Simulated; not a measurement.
# Nb4O5FK, a composed functional: a self-consistent calculation at fixed positions

Program: an electronic-structure code (development build), plane waves with its own PAW datasets. The cell is strained, with displaced atoms. It was generated, and needn't be a real material.

## Input

Lengths are in Å, energies in eV and positions fractional. Keys for the starting density, mixing and convergence are left out.

```yaml
crystal:
  lattice:
    - [4.291996, 0.003069, -0.00218]
    - [0.003069, 4.286708, 0.001948]
    - [-0.004396, 0.003928, 8.651685]
  atoms:
    - { symbol: Nb, position: [0.499463, 0.003395, 0.998522] }
    - { symbol: Nb, position: [0.99793, 0.503313, 0.998281] }
    - { symbol: O, position: [0.003652, 0.998406, 0.004378] }
    - { symbol: Nb, position: [0.492799, 0.496576, 0.239809] }
    - { symbol: Nb, position: [0.491942, 0.501216, 0.759914] }
    - { symbol: F, position: [0.504102, 0.50509, 0.498016] }
    - { symbol: O, position: [0.002799, 0.505274, 0.249162] }
    - { symbol: O, position: [0.496342, 0.00651, 0.253016] }
    - { symbol: O, position: [0.996196, 0.503345, 0.7492] }
    - { symbol: O, position: [0.494738, 0.99609, 0.748126] }
    - { symbol: K, position: [0.99628, 0.996719, 0.502061] }
kpoints:
  mp_grid: { grid: [4, 4, 2], shift: [0.0, 0.5, 0.0] }
magnetization:
  spin_polarized: false
scf:
  occupations: { method: fermi_dirac }
  lower_state_search: "off"
hamiltonian:
  pseudopotentials: { kind: paw }
  xc: { exchange: r2scan, correlation: pbesol }
basis:
  ecutwfc: 500
```

## Result

- Free energy: -23501.1761 eV per cell, -2136.4706 eV per atom (its zero depends on the PAW datasets)
- Energy extrapolated to zero smearing: -23501.1362 eV per cell
- Valence electrons: 98
- k-points at the start of the run: 16
- Spin: not polarised

Electrons near each atom are the smooth valence density's integral over a sphere (radii in Å: Nb 1.40, O 0.95, F 0.96, K 1.40). The spheres may overlap, only waves up to 11 Å⁻¹ are summed, and the values aren't ionic charges.

| Atom | Electrons |
|---|---|
| Nb 1 | 11.44 |
| Nb 2 | 11.46 |
| O 3 | 5.80 |
| Nb 4 | 11.27 |
| Nb 5 | 11.27 |
| F 6 | 6.75 |
| O 7 | 5.73 |
| O 8 | 5.72 |
| O 9 | 5.73 |
| O 10 | 5.73 |
| K 11 | 7.81 |

Long-wave Fourier components of the smooth valence density, as the integral over the cell of the density times exp(-iG·r), in electrons:

| h k l | d, Å | Re | Im |
|---|---|---|---|
| 0 0 1 | 8.652 | 15.8 | 0.09 |
| 0 0 2 | 4.326 | -2.62 | 0.01 |
| 1 0 0 | 4.292 | -12.8 | -0.86 |
| 0 1 0 | 4.287 | -12.8 | 0.46 |
| 1 0 -1 | 3.846 | 3.85 | -0.41 |
| 1 0 1 | 3.843 | 3.60 | -0.38 |
| 0 1 1 | 3.842 | 2.89 | -0.30 |
| 0 1 -1 | 3.840 | 3.93 | -0.27 |
| 1 0 -2 | 3.048 | 17.1 | 1.75 |
| 0 1 2 | 3.046 | 17.1 | -0.12 |
| 1 0 2 | 3.045 | 17.0 | 0.45 |
| 0 1 -2 | 3.043 | 17.1 | 0.62 |
| 1 1 0 | 3.035 | -2.88 | 0.82 |
| 1 -1 0 | 3.031 | -2.84 | -0.55 |

This state isn't known to be the ground state.
